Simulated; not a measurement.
# Sc6Ge6Ni4, a composed functional: a self-consistent calculation at fixed positions

Program: an electronic-structure code (development build), plane waves with its own PAW datasets. The cell is a known structure type with other elements put in, then strained and with its atoms displaced. It was generated, and needn't be a real material.

## Input

Lengths are in Å, energies in eV and positions fractional. Keys for the starting density, mixing and convergence are left out.

```yaml
crystal:
  lattice:
    - [4.224878, -0.07356, -0.039591]
    - [2.201999, -4.869268, 0.115529]
    - [0.12857, 0.360948, -13.987558]
  atoms:
    - { symbol: Sc, position: [0.120302, 0.72538, 0.739259] }
    - { symbol: Sc, position: [0.833443, 0.30183, 0.247111] }
    - { symbol: Ge, position: [0.801393, 0.302573, 0.741524] }
    - { symbol: Ge, position: [0.11529, 0.737488, 0.258052] }
    - { symbol: Ge, position: [0.135078, 0.75136, 0.947488] }
    - { symbol: Ge, position: [0.809805, 0.3441, 0.461767] }
    - { symbol: Ge, position: [0.860537, 0.255228, 0.036854] }
    - { symbol: Ge, position: [0.093259, 0.755823, 0.531733] }
    - { symbol: Sc, position: [0.416099, 0.169414, 0.901958] }
    - { symbol: Sc, position: [0.59719, 0.753499, 0.398254] }
    - { symbol: Sc, position: [0.55577, 0.896319, 0.112771] }
    - { symbol: Sc, position: [0.426238, 0.162402, 0.615207] }
    - { symbol: Ni, position: [0.658925, 0.577484, 0.888064] }
    - { symbol: Ni, position: [0.258334, 0.441515, 0.413634] }
    - { symbol: Ni, position: [0.323029, 0.449073, 0.085681] }
    - { symbol: Ni, position: [0.709883, 0.595473, 0.606416] }
kpoints:
  mp_grid: { grid: [5, 4, 2], shift: [0.5, 0.5, 0.0] }
magnetization:
  spin_polarized: false
scf:
  occupations: { method: fermi_dirac }
  lower_state_search: "off"
hamiltonian:
  pseudopotentials: { kind: paw }
  xc: { exchange: r2scan, correlation: pbe }
basis:
  ecutwfc: 500
```

## Result

- Free energy: -62044.2402 eV per cell, -3877.7650 eV per atom (its zero depends on the PAW datasets)
- Energy extrapolated to zero smearing: -62044.1209 eV per cell
- Valence electrons: 222
- k-points at the start of the run: 20
- Spin: not polarised

Electrons near each atom are the smooth valence density's integral over a sphere (radii in Å: Sc 1.40, Ge 1.40, Ni 1.38). The spheres may overlap, only waves up to 11 Å⁻¹ are summed, and the values aren't ionic charges.

| Atom | Electrons |
|---|---|
| Sc 1 | 9.40 |
| Sc 2 | 9.39 |
| Ge 3 | 13.24 |
| Ge 4 | 13.07 |
| Ge 5 | 13.31 |
| Ge 6 | 13.49 |
| Ge 7 | 13.31 |
| Ge 8 | 13.31 |
| Sc 9 | 9.42 |
| Sc 10 | 9.84 |
| Sc 11 | 9.35 |
| Sc 12 | 9.45 |
| Ni 13 | 17.90 |
| Ni 14 | 18.13 |
| Ni 15 | 17.86 |
| Ni 16 | 17.92 |

Long-wave Fourier components of the smooth valence density, as its integral over the cell times exp(-iG·r), in electrons:

| h k l | d, Å | Re | Im |
|---|---|---|---|
| 0 0 1 | 13.970 | -2.50 | 4.87 |
| 0 0 2 | 6.985 | 31.5 | 0.94 |
| 0 1 0 | 4.825 | -57.5 | 7.76 |
| 0 0 3 | 4.657 | 1.56 | -2.48 |
| 0 1 -1 | 4.639 | 13.3 | -6.67 |
| 0 1 1 | 4.486 | 7.01 | -8.06 |
| 0 1 -2 | 4.075 | -7.43 | 7.95 |
| 1 1 0 | 3.921 | 23.1 | 2.05 |
| 0 1 2 | 3.873 | -18.8 | -11.2 |
| 1 0 0 | 3.817 | 2.54 | 7.31 |
| 1 1 -1 | 3.779 | -8.43 | 2.37 |
| 1 1 1 | 3.772 | 30.4 | 3.04 |
| 1 0 1 | 3.720 | -30.1 | -11.0 |
| 1 0 -1 | 3.646 | 12.1 | -0.66 |

This state isn't known to be the ground state.
